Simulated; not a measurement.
# In4Zn2S7Se, a composed functional: a self-consistent calculation at fixed positions

Program: an electronic-structure code (development build), plane waves with its own PAW datasets. The cell is a crystal's, with a point defect. It was generated, and needn't be a real material.

## Input

Lengths are in Å, energies in eV and positions fractional. Keys for the starting density, mixing and convergence are left out.

```yaml
crystal:
  lattice:
    - [3.869447, -0.01854, 0.06266]
    - [-1.95078, 3.271151, -0.050477]
    - [0.401675, -0.141729, 25.068991]
  atoms:
    - { symbol: In, position: [0.360365, 0.716408, 0.101713] }
    - { symbol: In, position: [0.719683, 0.389793, 0.58945] }
    - { symbol: Zn, position: [0.024568, 0.001047, 0.415681] }
    - { symbol: Zn, position: [0.954654, 0.957902, 0.901235] }
    - { symbol: In, position: [0.668385, 0.289626, 0.239776] }
    - { symbol: In, position: [0.402687, 0.688246, 0.7557] }
    - { symbol: S, position: [0.62525, 0.329201, 0.440203] }
    - { symbol: S, position: [0.315612, 0.681621, 0.948709] }
    - { symbol: S, position: [0.909842, 0.941495, 0.067017] }
    - { symbol: S, position: [0.969903, 0.999118, 0.561882] }
    - { symbol: S, position: [0.298443, 0.643683, 0.193129] }
    - { symbol: S, position: [0.630146, 0.264961, 0.686882] }
    - { symbol: Se, position: [0.03426, 0.003498, 0.313137] }
    - { symbol: S, position: [0.913431, 0.965002, 0.795618] }
kpoints:
  mp_grid: { grid: [5, 6, 1], shift: [0.5, 0.0, 0.5] }
magnetization:
  spin_polarized: false
scf:
  occupations: { method: fermi_dirac, width: 0.038 }
  lower_state_search: "off"
hamiltonian:
  pseudopotentials: { kind: paw }
  xc: { exchange: r2scan, correlation: pbe }
total_charge: 1
basis:
  ecutwfc: 500
```

## Result

- Free energy: -40925.5825 eV per cell, -2923.2559 eV per atom (its zero depends on the PAW datasets)
- Energy extrapolated to zero smearing: -40925.5690 eV per cell
- Valence electrons: 133
- k-points at the start of the run: 16
- Spin: not polarised

Electrons near each atom are the smooth valence density's integral over a sphere (radii in Å: In 1.40, Zn 1.40, S 1.32, Se 1.40). The spheres may overlap, only waves up to 11 Å⁻¹ are summed, and the values aren't ionic charges.

| Atom | Electrons |
|---|---|
| In 1 | 11.93 |
| In 2 | 11.82 |
| Zn 3 | 11.48 |
| Zn 4 | 10.94 |
| In 5 | 11.42 |
| In 6 | 11.76 |
| S 7 | 5.44 |
| S 8 | 5.16 |
| S 9 | 5.71 |
| S 10 | 5.73 |
| S 11 | 5.64 |
| S 12 | 5.34 |
| Se 13 | 14.92 |
| S 14 | 5.79 |

Long-wave Fourier components of the smooth valence density, as its integral over the cell times exp(-iG·r), in electrons:

| h k l | d, Å | Re | Im |
|---|---|---|---|
| 0 0 1 | 25.058 | -4.53 | -9.40 |
| 0 0 2 | 12.529 | -13.7 | 2.93 |
| 0 0 3 | 8.353 | 1.47 | 2.02 |
| 0 0 4 | 6.264 | -4.83 | -6.71 |
| 0 0 5 | 5.012 | -4.22 | 5.55 |
| 0 0 6 | 4.176 | -46.8 | 9.53 |
| 0 0 7 | 3.580 | 3.60 | -9.48 |
| 1 -1 0 | 3.341 | 14.8 | -0.02 |
| 1 -1 1 | 3.326 | -13.0 | 17.8 |
| 1 0 0 | 3.313 | 13.0 | 5.49 |
| 1 -1 -1 | 3.297 | 0.85 | 22.8 |
| 1 0 1 | 3.294 | -11.6 | -20.7 |
| 1 0 -1 | 3.275 | -1.68 | -4.06 |
| 0 1 0 | 3.262 | 19.9 | 5.59 |

This state isn't known to be the ground state.
